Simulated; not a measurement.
# Na2As4Sn2Cs4, r2SCAN: a self-consistent calculation at fixed positions

Program: an electronic-structure code (development build), plane waves with its own PAW datasets. The cell is a known structure type with other elements put in, at an estimated volume, with no exact symmetry. It was generated, and needn't be a real material.

## Input

Lengths are in Å, energies in eV and positions fractional. Keys for the starting density, mixing and convergence are left out.

```yaml
crystal:
  lattice:
    - [-0.04422304, 0.02845486, 7.01350666]
    - [7.19116896, -0.01448298, -0.04414434]
    - [3.60134449, 8.19321917, -3.49675762]
  atoms:
    - { symbol: Na, position: [0.24743, 0.006803, 0.011882] }
    - { symbol: Na, position: [0.765408, 0.987323, 0.016979] }
    - { symbol: As, position: [0.603137, 0.619884, 0.20882] }
    - { symbol: As, position: [0.400783, 0.398273, 0.792593] }
    - { symbol: As, position: [0.899612, 0.815422, 0.801636] }
    - { symbol: As, position: [0.085378, 0.175901, 0.206902] }
    - { symbol: Sn, position: [0.76827, 0.501186, 0.01303] }
    - { symbol: Sn, position: [0.258382, 0.506388, 0.988625] }
    - { symbol: Cs, position: [0.810468, 0.419893, 0.644786] }
    - { symbol: Cs, position: [0.17665, 0.566677, 0.349331] }
    - { symbol: Cs, position: [0.680741, 0.058454, 0.352412] }
    - { symbol: Cs, position: [0.317779, 0.934776, 0.637347] }
kpoints:
  mp_grid: { grid: [3, 3, 3], shift: [0.5, 0.0, 0.0] }
magnetization:
  spin_polarized: false
scf:
  occupations: { method: fermi_dirac }
  lower_state_search: "off"
hamiltonian:
  pseudopotentials: { kind: paw }
  xc: r2scan
basis:
  ecutwfc: 500
```

## Result

- Free energy: -57262.3126 eV per cell, -4771.8594 eV per atom (its zero depends on the PAW datasets)
- Energy extrapolated to zero smearing: -57262.2397 eV per cell
- Valence electrons: 142
- k-points at the start of the run: 14
- Spin: not polarised

Electrons near each atom are the smooth valence density's integral over a sphere (radii in Å: Na 1.40, As 1.40, Sn 1.40, Cs 1.40). The spheres may overlap, only waves up to 11 Å⁻¹ are summed, and the values aren't ionic charges.

| Atom | Electrons |
|---|---|
| Na 1 | 8.23 |
| Na 2 | 8.25 |
| As 3 | 13.96 |
| As 4 | 13.96 |
| As 5 | 13.96 |
| As 6 | 13.98 |
| Sn 7 | 12.13 |
| Sn 8 | 12.13 |
| Cs 9 | 6.70 |
| Cs 10 | 6.70 |
| Cs 11 | 6.70 |
| Cs 12 | 6.70 |

Long-wave Fourier components of the smooth valence density, as its integral over the cell times exp(-iG·r), in electrons:

| h k l | d, Å | Re | Im |
|---|---|---|---|
| 0 0 1 | 8.214 | 39.8 | -2.42 |
| 0 1 0 | 6.597 | -17.0 | 2.16 |
| 0 1 1 | 6.578 | -16.6 | -1.11 |
| 1 0 0 | 6.468 | 2.35 | 1.45 |
| 1 0 -1 | 6.431 | -0.28 | 2.18 |
| 1 -1 -1 | 5.052 | -0.42 | 0.09 |
| 1 1 0 | 4.990 | 1.95 | -0.64 |
| 0 1 -1 | 4.365 | -2.47 | 4.47 |
| 0 1 2 | 4.348 | -2.58 | -2.76 |
| 1 0 1 | 4.333 | 5.29 | -0.89 |
| 1 -1 0 | 4.320 | 31.2 | 1.63 |
| 1 0 -2 | 4.300 | -1.88 | -1.39 |
| 1 -1 -2 | 4.287 | -26.5 | -3.90 |
| 1 1 1 | 4.270 | -31.6 | 1.89 |

This state isn't known to be the ground state.
